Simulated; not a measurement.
# GaCa2, a composed functional: a self-consistent calculation at fixed positions

Program: an electronic-structure code (development build), plane waves with its own PAW datasets. The cell is a known structure type with other elements put in, then strained and with its atoms displaced. It was generated, and needn't be a real material.

## Input

Lengths are in Å, energies in eV and positions fractional. Keys for the starting density, mixing and convergence are left out.

```yaml
crystal:
  lattice:
    - [-0.011036, 3.093029, 3.075939]
    - [3.046368, -0.018804, 3.083707]
    - [3.072082, 3.12651, -0.044518]
  atoms:
    - { symbol: Ga, position: [0.98331, 0.996917, 0.009959] }
    - { symbol: Ca, position: [0.239054, 0.268097, 0.25362] }
    - { symbol: Ca, position: [0.76674, 0.749309, 0.749265] }
kpoints:
  mp_grid: { grid: [5, 5, 5], shift: [0.5, 0.5, 0.0] }
magnetization:
  spin_polarized: false
scf:
  occupations: { method: cold, width: 0.0193 }
  lower_state_search: "off"
hamiltonian:
  pseudopotentials: { kind: paw }
  xc: { exchange: r2scan, correlation: pbesol }
basis:
  ecutwfc: 500
```

## Result

- Free energy: -7443.3132 eV per cell, -2481.1044 eV per atom (its zero depends on the PAW datasets)
- Energy extrapolated to zero smearing: -7443.3131 eV per cell
- Valence electrons: 33
- k-points at the start of the run: 63
- Spin: not polarised

Electrons near each atom are the smooth valence density's integral over a sphere (radii in Å: Ga 1.40, Ca 1.40). The spheres may overlap, only waves up to 11 Å⁻¹ are summed, and the values aren't ionic charges.

| Atom | Electrons |
|---|---|
| Ga 1 | 12.69 |
| Ca 2 | 8.81 |
| Ca 3 | 8.82 |

Long-wave Fourier components of the smooth valence density, as its integral over the cell times exp(-iG·r), in electrons:

| h k l | d, Å | Re | Im |
|---|---|---|---|
| 0 0 1 | 3.614 | 9.95 | -0.65 |
| 0 1 0 | 3.574 | 9.35 | 0.26 |
| 1 0 0 | 3.562 | 11.1 | 1.07 |
| 1 1 1 | 3.545 | 9.87 | 0.67 |
| 1 0 1 | 3.119 | -2.18 | 0.70 |
| 1 1 0 | 3.102 | -2.20 | 1.98 |
| 0 1 1 | 3.065 | -2.07 | 0.32 |
| 0 1 -1 | 2.218 | 15.7 | 0.23 |
| 1 0 -1 | 2.193 | 15.4 | 1.15 |
| 1 1 2 | 2.191 | 15.5 | -0.75 |
| 2 1 1 | 2.181 | 15.3 | 0.41 |
| 1 -1 0 | 2.181 | 15.4 | 0.92 |
| 1 2 1 | 2.167 | 15.3 | -0.50 |
| 1 0 2 | 1.890 | 6.07 | -0.12 |

This state isn't known to be the ground state.
